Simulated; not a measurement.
# Sb2Be2Na2, PBE: a self-consistent calculation at fixed positions

Program: an electronic-structure code (development build), plane waves with its own PAW datasets. The cell matches entry 7221254 of the Crystallography Open Database, at 0.989 times its volume per atom.

## Input

Lengths are in Å, energies in eV and positions fractional. Keys for the starting density, mixing and convergence are left out.

```yaml
crystal:
  lattice:
    - [4.128962, 0.0, 0.0]
    - [-2.064481, 3.575787, 0.0]
    - [0.0, 0.0, 9.286179]
  atoms:
    - { symbol: Sb, position: [0.3333, 0.6667, 0.25] }
    - { symbol: Sb, position: [0.6666, 0.3333, 0.75] }
    - { symbol: Be, position: [0.3333, 0.6667, 0.75] }
    - { symbol: Be, position: [0.6666, 0.3333, 0.25] }
    - { symbol: Na, position: [0.0, 0.0, 0.0] }
    - { symbol: Na, position: [0.0, 0.0, 0.5] }
kpoints:
  mp_grid: { grid: [5, 5, 2], shift: [0.0, 0.0, 0.0] }
magnetization:
  spin_polarized: false
scf:
  occupations: { method: fermi_dirac }
  lower_state_search: "off"
hamiltonian:
  pseudopotentials: { kind: paw }
  xc: pbe
basis:
  ecutwfc: 420
```

## Result

- Free energy: -16128.3713 eV per cell, -2688.0619 eV per atom (its zero depends on the PAW datasets)
- Energy extrapolated to zero smearing: -16128.3706 eV per cell
- Valence electrons: 52
- k-points at the start of the run: 18
- Spin: not polarised

Electrons near each atom are the smooth valence density's integral over a sphere (radii in Å: Sb 1.40, Be 1.31, Na 1.40). The spheres may overlap, only waves up to 11 Å⁻¹ are summed, and the values aren't ionic charges.

| Atom | Electrons |
|---|---|
| Sb 1 | 13.33 |
| Sb 2 | 13.33 |
| Be 3 | 1.88 |
| Be 4 | 1.88 |
| Na 5 | 8.23 |
| Na 6 | 8.23 |

Long-wave Fourier components of the smooth valence density, as its integral over the cell times exp(-iG·r), in electrons:

| h k l | d, Å | Re | Im |
|---|---|---|---|
| 0 0 2 | 4.643 | -10.7 | 0.00 |
| 0 1 0 | 3.576 | 3.14 | 0.00 |
| 1 0 0 | 3.576 | 3.14 | 0.00 |
| 1 -1 0 | 3.576 | 3.14 | 0.00 |
| 0 1 1 | 3.337 | 15.6 | 0.00 |
| 0 1 -1 | 3.337 | -15.6 | 0.00 |
| 1 0 1 | 3.337 | -15.6 | 0.00 |
| 1 0 -1 | 3.337 | 15.6 | 0.00 |
| 1 -1 1 | 3.337 | 15.6 | 0.00 |
| 1 -1 -1 | 3.337 | -15.6 | 0.00 |
| 0 1 2 | 2.833 | 21.9 | 0.00 |
| 0 1 -2 | 2.833 | 21.9 | 0.00 |
| 1 0 2 | 2.833 | 21.9 | 0.00 |
| 1 0 -2 | 2.833 | 21.9 | 0.00 |

This state isn't known to be the ground state.
